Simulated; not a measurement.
# As2CaZn2, a composed functional: a self-consistent calculation at fixed positions

Program: an electronic-structure code (development build), plane waves with its own PAW datasets. The cell is strained, with displaced atoms. It was generated, and needn't be a real material.

## Input

Lengths are in Å, energies in eV and positions fractional. Keys for the starting density, mixing and convergence are left out.

```yaml
crystal:
  lattice:
    - [4.128621, -0.036869, 0.003571]
    - [-2.096239, 3.576251, 0.060372]
    - [0.006015, 0.120887, 7.023784]
  atoms:
    - { symbol: As, position: [0.315112, 0.651655, 0.271555] }
    - { symbol: As, position: [0.593278, 0.224093, 0.727327] }
    - { symbol: Ca, position: [0.932519, 0.056901, 0.001914] }
    - { symbol: Zn, position: [0.322168, 0.621985, 0.585051] }
    - { symbol: Zn, position: [0.689952, 0.408914, 0.356382] }
kpoints:
  mp_grid: { grid: [5, 5, 3], shift: [0.5, 0.5, 0.0] }
magnetization:
  spin_polarized: false
scf:
  occupations: { method: gaussian, width: 0.214 }
  lower_state_search: "off"
hamiltonian:
  pseudopotentials: { kind: paw }
  xc: { exchange: r2scan, correlation: pbe }
basis:
  ecutwfc: 500
```

## Result

- Free energy: -18202.9229 eV per cell, -3640.5846 eV per atom (its zero depends on the PAW datasets)
- Energy extrapolated to zero smearing: -18202.9229 eV per cell
- Valence electrons: 64
- k-points at the start of the run: 38
- Spin: not polarised

Electrons near each atom are the smooth valence density's integral over a sphere (radii in Å: As 1.40, Ca 1.40, Zn 1.40). The spheres may overlap, only waves up to 11 Å⁻¹ are summed, and the values aren't ionic charges.

| Atom | Electrons |
|---|---|
| As 1 | 14.55 |
| As 2 | 14.29 |
| Ca 3 | 8.45 |
| Zn 4 | 11.52 |
| Zn 5 | 11.46 |

Long-wave Fourier components of the smooth valence density, as its integral over the cell times exp(-iG·r), in electrons:

| h k l | d, Å | Re | Im |
|---|---|---|---|
| 0 0 1 | 7.021 | -11.6 | -3.07 |
| 1 -1 0 | 3.598 | -13.7 | 5.69 |
| 0 1 0 | 3.556 | -13.0 | -2.83 |
| 1 0 0 | 3.543 | -15.4 | -1.22 |
| 0 0 2 | 3.510 | -13.0 | 0.53 |
| 1 -1 -1 | 3.223 | 3.48 | 4.02 |
| 0 1 1 | 3.217 | 28.2 | 6.22 |
| 1 0 1 | 3.188 | 7.36 | 0.64 |
| 1 -1 1 | 3.182 | 15.0 | 0.38 |
| 1 0 -1 | 3.139 | 17.2 | 8.53 |
| 0 1 -1 | 3.129 | 3.93 | -14.2 |
| 0 1 2 | 2.543 | 11.2 | -0.11 |
| 1 -1 -2 | 2.533 | 3.03 | 6.53 |
| 1 0 2 | 2.518 | 4.57 | 1.37 |

This state isn't known to be the ground state.
